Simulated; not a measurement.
# NiSb, r2SCAN +U: a self-consistent calculation at fixed positions

Program: an electronic-structure code (development build), plane waves with its own PAW datasets. The cell is a known structure type with other elements put in, at an estimated volume. It was generated, and needn't be a real material.

## Input

Lengths are in Å, energies in eV and positions fractional. Keys for the starting density, mixing and convergence are left out.

```yaml
crystal:
  lattice:
    - [0.0, 2.74939175, 2.74939175]
    - [2.74939175, 0.0, 2.74939175]
    - [2.74939175, 2.74939175, 0.0]
  atoms:
    - { symbol: Ni, position: [0.0, 0.0, 0.0], spin: 3.0 }
    - { symbol: Sb, position: [0.5, 0.5, 0.5] }
kpoints:
  mp_grid: { grid: [6, 6, 6], shift: [0.0, 0.0, 0.0] }
magnetization:
  spin_polarized: true
scf:
  occupations: { method: fermi_dirac }
hamiltonian:
  pseudopotentials: { kind: paw }
  xc: r2scan
  hubbard:
    projectors: all-electron-ortho-atomic
    sites: [{ species: Ni, l: d, u_eff: 5.72 }]
basis:
  ecutwfc: 500
```

## Result

- Free energy: -12342.2504 eV per cell, -6171.1252 eV per atom (its zero depends on the PAW datasets)
- Energy extrapolated to zero smearing: -12342.2330 eV per cell
- Valence electrons: 33
- k-points at the start of the run: 112 (the crystal's symmetry wasn't imposed)
- Spin: collinear
- Total spin moment of the cell: about 0.7 μB

Electrons near each atom are the smooth valence density's integral over a sphere (radii in Å: Ni 1.38, Sb 1.40). The spheres may overlap, only waves up to 11 Å⁻¹ are summed, and the values aren't ionic charges. The spin moments are the program's own, from other spheres that don't overlap.

| Atom | Electrons | Spin moment, μB |
|---|---|---|
| Ni 1 | 17.40 | 0.93 |
| Sb 2 | 13.06 | -0.13 |

Eigenvalues of the Hubbard occupation matrices (spin up; spin down):

- Ni 1 3d: 0.93 0.97 0.98 0.99 0.99; 0.09 0.88 0.98 0.99 0.99

Long-wave Fourier components of the smooth valence density, as its integral over the cell times exp(-iG·r), in electrons:

| h k l | d, Å | Re | Im |
|---|---|---|---|
| 0 0 1 | 3.175 | 4.72 | 0.00 |
| 0 1 0 | 3.175 | 4.72 | 0.00 |
| 1 0 0 | 3.175 | 4.72 | 0.00 |
| 1 1 1 | 3.175 | 4.72 | 0.00 |
| 0 1 1 | 2.749 | 21.2 | 0.00 |
| 1 0 1 | 2.749 | 21.2 | 0.00 |
| 1 1 0 | 2.749 | 21.2 | 0.00 |
| 0 1 -1 | 1.944 | 16.0 | 0.00 |
| 1 0 -1 | 1.944 | 15.9 | 0.00 |
| 1 1 2 | 1.944 | 16.0 | 0.00 |
| 1 -1 0 | 1.944 | 16.0 | 0.00 |
| 1 2 1 | 1.944 | 15.9 | 0.00 |
| 2 1 1 | 1.944 | 16.0 | 0.00 |
| 0 1 2 | 1.658 | 4.21 | 0.00 |

This state isn't known to be the ground state.
